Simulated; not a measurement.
# SPu, PBE: a self-consistent calculation at fixed positions

Program: an electronic-structure code (development build), plane waves with its own PAW datasets. The cell matches entry 1522302 of the Crystallography Open Database, at 1.006 times its volume per atom.

## Input

Lengths are in Å, energies in eV and positions fractional. Keys for the starting density, mixing and convergence are left out.

```yaml
crystal:
  lattice:
    - [0.0, 2.77656, 2.77656]
    - [2.77656, 0.0, 2.77656]
    - [2.77656, 2.77656, 0.0]
  atoms:
    - { symbol: S, position: [0.5, 0.5, 0.5] }
    - { symbol: Pu, position: [0.0, 0.0, 0.0] }
kpoints:
  mp_grid: { grid: [6, 6, 6], shift: [0.0, 0.0, 0.0] }
magnetization:
  spin_polarized: false
scf:
  occupations: { method: fermi_dirac }
  lower_state_search: "off"
hamiltonian:
  pseudopotentials: { kind: paw }
  xc: pbe
basis:
  ecutwfc: 420
```

## Result

- Free energy: -15975.4022 eV per cell, -7987.7011 eV per atom (its zero depends on the PAW datasets)
- Energy extrapolated to zero smearing: -15975.1777 eV per cell
- Valence electrons: 22
- k-points at the start of the run: 16
- Spin: not polarised

Electrons near each atom are the smooth valence density's integral over a sphere (radii in Å: S 1.32, Pu 1.40). The spheres may overlap, only waves up to 11 Å⁻¹ are summed, and the values aren't ionic charges.

| Atom | Electrons |
|---|---|
| S 1 | 5.55 |
| Pu 2 | 13.27 |

Long-wave Fourier components of the smooth valence density, as the integral over the cell of the density times exp(-iG·r), in electrons:

| h k l | d, Å | Re | Im |
|---|---|---|---|
| 0 0 1 | 3.206 | 5.11 | 0.00 |
| 0 1 0 | 3.206 | 5.11 | 0.00 |
| 1 0 0 | 3.206 | 5.11 | 0.00 |
| 1 1 1 | 3.206 | 5.11 | 0.00 |
| 0 1 1 | 2.777 | 8.88 | 0.00 |
| 1 0 1 | 2.777 | 8.88 | 0.00 |
| 1 1 0 | 2.777 | 8.88 | 0.00 |
| 1 2 1 | 1.963 | 4.03 | 0.00 |
| 2 1 1 | 1.963 | 4.03 | 0.00 |
| 0 1 -1 | 1.963 | 4.03 | 0.00 |
| 1 0 -1 | 1.963 | 4.03 | 0.00 |
| 1 1 2 | 1.963 | 4.03 | 0.00 |
| 1 -1 0 | 1.963 | 4.03 | 0.00 |
| 0 1 2 | 1.674 | 1.77 | 0.00 |

This state isn't known to be the ground state.
